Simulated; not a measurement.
# Sr4Pd4Al2, PBE: a self-consistent calculation at fixed positions

Program: an electronic-structure code (development build), plane waves with its own PAW datasets. The cell is strained, with displaced atoms. It was generated, and needn't be a real material.

## Input

Lengths are in Å, energies in eV and positions fractional. Keys for the starting density, mixing and convergence are left out.

```yaml
crystal:
  lattice:
    - [-5.238801, -0.024024, 3.023542]
    - [5.247682, 0.003385, 3.038846]
    - [0.024946, 7.864377, 3.004588]
  atoms:
    - { symbol: Sr, position: [0.297332, 0.66003, 0.101141] }
    - { symbol: Sr, position: [0.781565, 0.412712, 0.915773] }
    - { symbol: Sr, position: [0.394579, 0.504075, 0.60706] }
    - { symbol: Sr, position: [0.147505, 0.997004, 0.390989] }
    - { symbol: Pd, position: [0.747398, 0.060444, 0.233742] }
    - { symbol: Pd, position: [0.332186, 0.996616, 0.755388] }
    - { symbol: Pd, position: [0.753415, 0.951533, 0.768634] }
    - { symbol: Pd, position: [0.712574, 0.52502, 0.259765] }
    - { symbol: Al, position: [0.975112, 0.027034, 0.999453] }
    - { symbol: Al, position: [0.729804, 0.23554, 0.485128] }
kpoints:
  mp_grid: { grid: [4, 4, 3], shift: [0.5, 0.0, 0.0] }
magnetization:
  spin_polarized: false
scf:
  occupations: { method: fermi_dirac }
  lower_state_search: "off"
hamiltonian:
  pseudopotentials: { kind: paw }
  xc: pbe
basis:
  ecutwfc: 420
```

## Result

- Free energy: -43149.1184 eV per cell, -4314.9118 eV per atom (its zero depends on the PAW datasets)
- Energy extrapolated to zero smearing: -43149.0261 eV per cell
- Valence electrons: 118
- k-points at the start of the run: 24
- Spin: not polarised

Electrons near each atom are the smooth valence density's integral over a sphere (radii in Å: Sr 1.40, Pd 1.40, Al 1.40). The spheres may overlap, only waves up to 11 Å⁻¹ are summed, and the values aren't ionic charges.

| Atom | Electrons |
|---|---|
| Sr 1 | 8.09 |
| Sr 2 | 8.09 |
| Sr 3 | 8.07 |
| Sr 4 | 8.05 |
| Pd 5 | 17.40 |
| Pd 6 | 17.29 |
| Pd 7 | 17.28 |
| Pd 8 | 17.32 |
| Al 9 | 2.23 |
| Al 10 | 2.20 |

Long-wave Fourier components of the smooth valence density, as its integral over the cell times exp(-iG·r), in electrons:

| h k l | d, Å | Re | Im |
|---|---|---|---|
| 0 0 1 | 7.875 | 4.23 | -1.05 |
| 1 -1 0 | 5.243 | -2.91 | 0.79 |
| 0 1 0 | 4.990 | 21.0 | 2.24 |
| 1 0 0 | 4.986 | -11.6 | 24.3 |
| 0 1 1 | 4.980 | -5.03 | 23.6 |
| 1 0 1 | 4.961 | 22.4 | 1.34 |
| 1 -1 -1 | 4.375 | -10.3 | 6.30 |
| 1 -1 1 | 4.354 | -13.9 | 3.04 |
| 0 0 2 | 3.937 | -45.1 | 2.83 |
| 1 0 -1 | 3.725 | -16.5 | 14.2 |
| 0 1 -1 | 3.720 | 1.20 | -17.5 |
| 0 1 2 | 3.708 | -22.1 | 7.05 |
| 1 0 2 | 3.694 | -0.28 | -17.4 |
| 1 -1 -2 | 3.156 | -14.2 | -2.35 |

This state isn't known to be the ground state.
